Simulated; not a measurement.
# O2Pa2Br6, r2SCAN with spin-orbit coupling: a self-consistent calculation at fixed positions

Program: an electronic-structure code (development build), plane waves with its own PAW datasets. The cell matches entry 2106490 of the Crystallography Open Database, at 1.017 times its volume per atom.

## Input

Lengths are in Å, energies in eV and positions fractional. Keys for the starting density, mixing and convergence are left out.

```yaml
crystal:
  lattice:
    - [0.0, 3.892283, 0.0]
    - [8.501988, -1.946141, 0.0]
    - [3.767903, 0.0, -8.595761]
  atoms:
    - { symbol: O, position: [0.731, 0.462, 0.579] }
    - { symbol: O, position: [0.269, 0.538, 0.421] }
    - { symbol: Pa, position: [0.196, 0.392, 0.6849] }
    - { symbol: Pa, position: [0.804, 0.608, 0.3151] }
    - { symbol: Br, position: [0.33, 0.66, 0.7505] }
    - { symbol: Br, position: [0.67, 0.34, 0.2495] }
    - { symbol: Br, position: [0.6169, 0.2338, 0.9341] }
    - { symbol: Br, position: [0.3831, 0.7662, 0.0659] }
    - { symbol: Br, position: [0.0479, 0.0958, 0.6497] }
    - { symbol: Br, position: [0.9521, 0.9042, 0.3503] }
kpoints:
  mp_grid: { grid: [5, 3, 2], shift: [0.0, 0.0, 0.0] }
magnetization:
  noncollinear: true
  spin_orbit: true
scf:
  occupations: { method: fermi_dirac }
hamiltonian:
  pseudopotentials: { kind: paw_fr }
  xc: r2scan
basis:
  ecutwfc: 500
```

## Result

- Free energy: -45145.5884 eV per cell, -4514.5588 eV per atom (its zero depends on the PAW datasets)
- Energy extrapolated to zero smearing: -45145.5883 eV per cell
- Valence electrons: 80
- k-points at the start of the run: 16
- Spin: spinor wavefunctions, with every site's spin moment under 0.01 μB

Electrons near each atom are the smooth valence density's integral over a sphere (radii in Å: O 0.95, Pa 1.40, Br 1.40). The spheres may overlap, only waves up to 11 Å⁻¹ are summed, and the values aren't ionic charges.

| Atom | Electrons |
|---|---|
| O 1 | 5.86 |
| O 2 | 5.86 |
| Pa 3 | 9.78 |
| Pa 4 | 9.78 |
| Br 5 | 6.16 |
| Br 6 | 6.16 |
| Br 7 | 6.12 |
| Br 8 | 6.12 |
| Br 9 | 6.12 |
| Br 10 | 6.12 |

Long-wave Fourier components of the smooth valence density, as its integral over the cell times exp(-iG·r), in electrons:

| h k l | d, Å | Re | Im |
|---|---|---|---|
| 0 0 1 | 8.596 | -15.0 | 0.00 |
| 0 1 0 | 7.787 | -23.1 | 0.00 |
| 0 1 1 | 7.447 | 25.1 | 0.00 |
| 0 1 -1 | 4.878 | -0.58 | 0.00 |
| 0 1 2 | 4.631 | -1.40 | 0.00 |
| 0 0 2 | 4.298 | -10.3 | 0.00 |
| 0 2 1 | 4.244 | -18.7 | 0.00 |
| 0 2 0 | 3.893 | 3.31 | 0.00 |
| 1 0 0 | 3.776 | 0.94 | 0.00 |
| 1 -1 0 | 3.776 | 0.94 | 0.00 |
| 0 2 2 | 3.724 | 7.23 | 0.00 |
| 1 0 1 | 3.588 | 2.24 | 0.00 |
| 1 -1 -1 | 3.588 | 2.24 | 0.00 |
| 1 -1 1 | 3.340 | -19.7 | 0.00 |

This state isn't known to be the ground state.
